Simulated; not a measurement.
# Se4As4I4, a composed functional: a self-consistent calculation at fixed positions

Program: an electronic-structure code (development build), plane waves with its own PAW datasets. The cell is a crystal's, with a point defect. It was generated, and needn't be a real material.

## Input

Lengths are in Å, energies in eV and positions fractional. Keys for the starting density, mixing and convergence are left out.

```yaml
crystal:
  lattice:
    - [8.580144, 0.025052, 0.081539]
    - [0.011872, 4.107877, 0.083778]
    - [-0.550451, 0.193181, 9.902261]
  atoms:
    - { symbol: Se, position: [0.121157, 0.049035, 0.200233] }
    - { symbol: Se, position: [0.399187, 0.499788, 0.290371] }
    - { symbol: As, position: [0.89669, 0.003601, 0.792907] }
    - { symbol: Se, position: [0.596491, 0.423339, 0.690725] }
    - { symbol: I, position: [0.292785, 0.533853, 0.933838] }
    - { symbol: I, position: [0.233489, 0.939704, 0.5587] }
    - { symbol: I, position: [0.697696, 0.483725, 0.054238] }
    - { symbol: I, position: [0.74736, 0.009238, 0.417187] }
    - { symbol: As, position: [0.364354, 0.150603, 0.149036] }
    - { symbol: As, position: [0.164593, 0.661108, 0.342608] }
    - { symbol: As, position: [0.622113, 0.844242, 0.882752] }
    - { symbol: Se, position: [0.869619, 0.319481, 0.630979] }
kpoints:
  mp_grid: { grid: [2, 5, 2], shift: [0.0, 0.0, 0.0] }
magnetization:
  spin_polarized: false
scf:
  occupations: { method: fermi_dirac }
  lower_state_search: "off"
hamiltonian:
  pseudopotentials: { kind: paw }
  xc: { exchange: r2scan, correlation: pbe }
basis:
  ecutwfc: 500
```

## Result

- Free energy: -71472.2373 eV per cell, -5956.0198 eV per atom (its zero depends on the PAW datasets)
- Energy extrapolated to zero smearing: -71472.2337 eV per cell
- Valence electrons: 192
- k-points at the start of the run: 12
- Spin: not polarised

Electrons near each atom are the smooth valence density's integral over a sphere (radii in Å: Se 1.40, As 1.40, I 1.40). The spheres may overlap, only waves up to 11 Å⁻¹ are summed, and the values aren't ionic charges.

| Atom | Electrons |
|---|---|
| Se 1 | 15.52 |
| Se 2 | 15.60 |
| As 3 | 14.37 |
| Se 4 | 14.90 |
| I 5 | 15.11 |
| I 6 | 15.13 |
| I 7 | 15.27 |
| I 8 | 15.10 |
| As 9 | 14.57 |
| As 10 | 14.56 |
| As 11 | 14.12 |
| Se 12 | 15.30 |

Long-wave Fourier components of the smooth valence density, as the integral over the cell of the density times exp(-iG·r), in electrons:

| h k l | d, Å | Re | Im |
|---|---|---|---|
| 0 0 1 | 9.901 | 0.77 | -5.00 |
| 1 0 0 | 8.571 | -12.2 | -4.26 |
| 1 0 -1 | 6.634 | 23.1 | -4.09 |
| 1 0 1 | 6.337 | -60.5 | 2.67 |
| 0 0 2 | 4.950 | -15.3 | -1.20 |
| 1 0 -2 | 4.375 | -3.96 | 10.8 |
| 2 0 0 | 4.286 | -41.8 | -3.31 |
| 1 0 2 | 4.204 | -6.37 | 3.64 |
| 0 1 0 | 4.105 | 1.27 | -5.97 |
| 2 0 -1 | 4.001 | 9.72 | -12.1 |
| 2 0 1 | 3.868 | -0.51 | 6.40 |
| 0 1 1 | 3.847 | -12.7 | 1.37 |
| 0 1 -1 | 3.740 | -14.3 | 3.13 |
| 1 1 0 | 3.714 | 40.7 | 0.25 |

This state isn't known to be the ground state.
